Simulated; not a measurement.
# Fe2PrAs2, PBE: a self-consistent calculation at fixed positions

Program: an electronic-structure code (development build), plane waves with its own PAW datasets. The cell is a known structure type with other elements put in, then strained and with its atoms displaced. It was generated, and needn't be a real material.

## Input

Lengths are in Å, energies in eV and positions fractional. Keys for the starting density, mixing and convergence are left out.

```yaml
crystal:
  lattice:
    - [0.028073, 4.265216, 0.007126]
    - [4.101968, 0.028073, -0.022316]
    - [2.094023, 2.137384, -5.61751]
  atoms:
    - { symbol: Fe, position: [0.693272, 0.191694, 0.477169] }
    - { symbol: Fe, position: [0.236735, 0.693363, 0.485659] }
    - { symbol: Pr, position: [0.044064, 0.024567, 0.975211] }
    - { symbol: As, position: [0.395737, 0.411047, 0.237133] }
    - { symbol: As, position: [0.570205, 0.671739, 0.752857] }
kpoints:
  mp_grid: { grid: [5, 5, 3], shift: [0.5, 0.5, 0.0] }
magnetization:
  spin_polarized: true
scf:
  occupations: { method: fermi_dirac }
hamiltonian:
  pseudopotentials: { kind: paw }
  xc: pbe
basis:
  ecutwfc: 420
```

## Result

- Free energy: -25609.2260 eV per cell, -5121.8452 eV per atom (its zero depends on the PAW datasets)
- Energy extrapolated to zero smearing: -25609.0851 eV per cell
- Valence electrons: 75
- k-points at the start of the run: 38
- Spin: collinear
- Total spin moment of the cell: about 2.5 μB

Electrons near each atom are the smooth valence density's integral over a sphere (radii in Å: Fe 1.40, Pr 1.40, As 1.40). The spheres may overlap, only waves up to 11 Å⁻¹ are summed, and the values aren't ionic charges. The spin moments are the program's own, from other spheres that don't overlap.

| Atom | Electrons | Spin moment, μB |
|---|---|---|
| Fe 1 | 15.72 | 2.23 |
| Fe 2 | 15.58 | 2.36 |
| Pr 3 | 10.43 | -2.13 |
| As 4 | 14.39 | 0.00 |
| As 5 | 14.33 | 0.01 |

Long-wave Fourier components of the smooth valence density, as its integral over the cell times exp(-iG·r), in electrons:

| h k l | d, Å | Re | Im |
|---|---|---|---|
| 0 0 1 | 5.610 | -17.5 | -1.76 |
| 1 0 0 | 3.991 | -16.0 | -5.10 |
| 1 0 1 | 3.982 | -1.31 | -1.42 |
| 0 1 1 | 3.865 | -10.4 | 3.65 |
| 0 1 0 | 3.839 | -7.68 | 2.93 |
| 1 1 1 | 2.976 | 7.82 | -18.4 |
| 1 -1 0 | 2.937 | 1.06 | 9.38 |
| 1 0 -1 | 2.817 | 16.3 | -1.22 |
| 1 0 2 | 2.807 | 16.5 | 0.92 |
| 0 0 2 | 2.805 | 6.93 | 5.45 |
| 0 1 2 | 2.778 | 17.3 | -0.82 |
| 0 1 -1 | 2.749 | 17.7 | -5.19 |
| 1 1 2 | 2.635 | 16.7 | 14.7 |
| 1 1 0 | 2.623 | 25.1 | 9.02 |

This state isn't known to be the ground state. An open f shell has many self-consistent states, and a run often ends in a higher one.
